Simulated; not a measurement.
# Au4Si4Ce2, PBE: a self-consistent calculation at fixed positions

Program: an electronic-structure code (development build), plane waves with its own PAW datasets. The cell matches entry 1510380 of the Crystallography Open Database, at 1.048 times its volume per atom.

## Input

Lengths are in Å, energies in eV and positions fractional. Keys for the starting density, mixing and convergence are left out.

```yaml
crystal:
  lattice:
    - [0.0, 4.36755619, 0.0]
    - [2.18377809, -2.18377809, 5.18541295]
    - [-4.36755619, 0.0, 10.3708259]
  atoms:
    - { symbol: Au, position: [0.125, 0.25, 0.625] }
    - { symbol: Au, position: [0.625, 0.25, 0.125] }
    - { symbol: Au, position: [0.375, 0.75, 0.875] }
    - { symbol: Au, position: [0.875, 0.75, 0.375] }
    - { symbol: Si, position: [0.19385, 0.3877, 0.19385] }
    - { symbol: Si, position: [0.69385, 0.3877, 0.69385] }
    - { symbol: Si, position: [0.30615, 0.6123, 0.30615] }
    - { symbol: Si, position: [0.80615, 0.6123, 0.80615] }
    - { symbol: Ce, position: [0.0, 0.0, 0.0] }
    - { symbol: Ce, position: [0.5, 0.0, 0.5] }
kpoints:
  mp_grid: { grid: [5, 5, 3], shift: [0.0, 0.0, 0.5] }
magnetization:
  spin_polarized: true
scf:
  occupations: { method: gaussian, width: 0.2182 }
hamiltonian:
  pseudopotentials: { kind: paw }
  xc: pbe
basis:
  ecutwfc: 420
```

## Result

- Free energy: -68297.7553 eV per cell, -6829.7755 eV per atom (its zero depends on the PAW datasets)
- Energy extrapolated to zero smearing: -68297.6032 eV per cell
- Valence electrons: 116
- k-points at the start of the run: 24
- Spin: collinear
- Total spin moment of the cell: about 1.5 μB

Electrons near each atom are the smooth valence density's integral over a sphere (radii in Å: Au 1.40, Si 1.40, Ce 1.40). The spheres may overlap, only waves up to 11 Å⁻¹ are summed, and the values aren't ionic charges. The spin moments are the program's own, from other spheres that don't overlap.

| Atom | Electrons | Spin moment, μB |
|---|---|---|
| Au 1 | 17.96 | -0.01 |
| Au 2 | 17.96 | -0.01 |
| Au 3 | 17.96 | -0.01 |
| Au 4 | 17.96 | -0.01 |
| Si 5 | 3.48 | -0.01 |
| Si 6 | 3.48 | -0.01 |
| Si 7 | 3.48 | -0.01 |
| Si 8 | 3.48 | -0.01 |
| Ce 9 | 9.26 | 0.75 |
| Ce 10 | 9.26 | 0.75 |

Long-wave Fourier components of the smooth valence density, as its integral over the cell times exp(-iG·r), in electrons:

| h k l | d, Å | Re | Im |
|---|---|---|---|
| 0 1 2 | 5.185 | -45.3 | 0.00 |
| 1 0 1 | 4.025 | 7.48 | 0.00 |
| 1 -1 -1 | 4.025 | 7.48 | 0.00 |
| 0 0 2 | 4.025 | 7.47 | 0.00 |
| 0 1 0 | 4.025 | 7.47 | 0.00 |
| 1 0 -1 | 3.088 | -34.0 | 0.00 |
| 1 -1 1 | 3.088 | -34.0 | 0.00 |
| 1 1 3 | 2.711 | 8.94 | 0.00 |
| 1 -2 -3 | 2.711 | 8.94 | 0.00 |
| 0 1 4 | 2.711 | 8.94 | 0.00 |
| 0 2 2 | 2.711 | 8.94 | 0.00 |
| 1 -1 -3 | 2.653 | 49.1 | 0.00 |
| 1 0 3 | 2.653 | 49.1 | 0.00 |
| 1 1 1 | 2.653 | 49.1 | 0.00 |

This state isn't known to be the ground state. An open f shell has many self-consistent states, and a run often ends in a higher one.
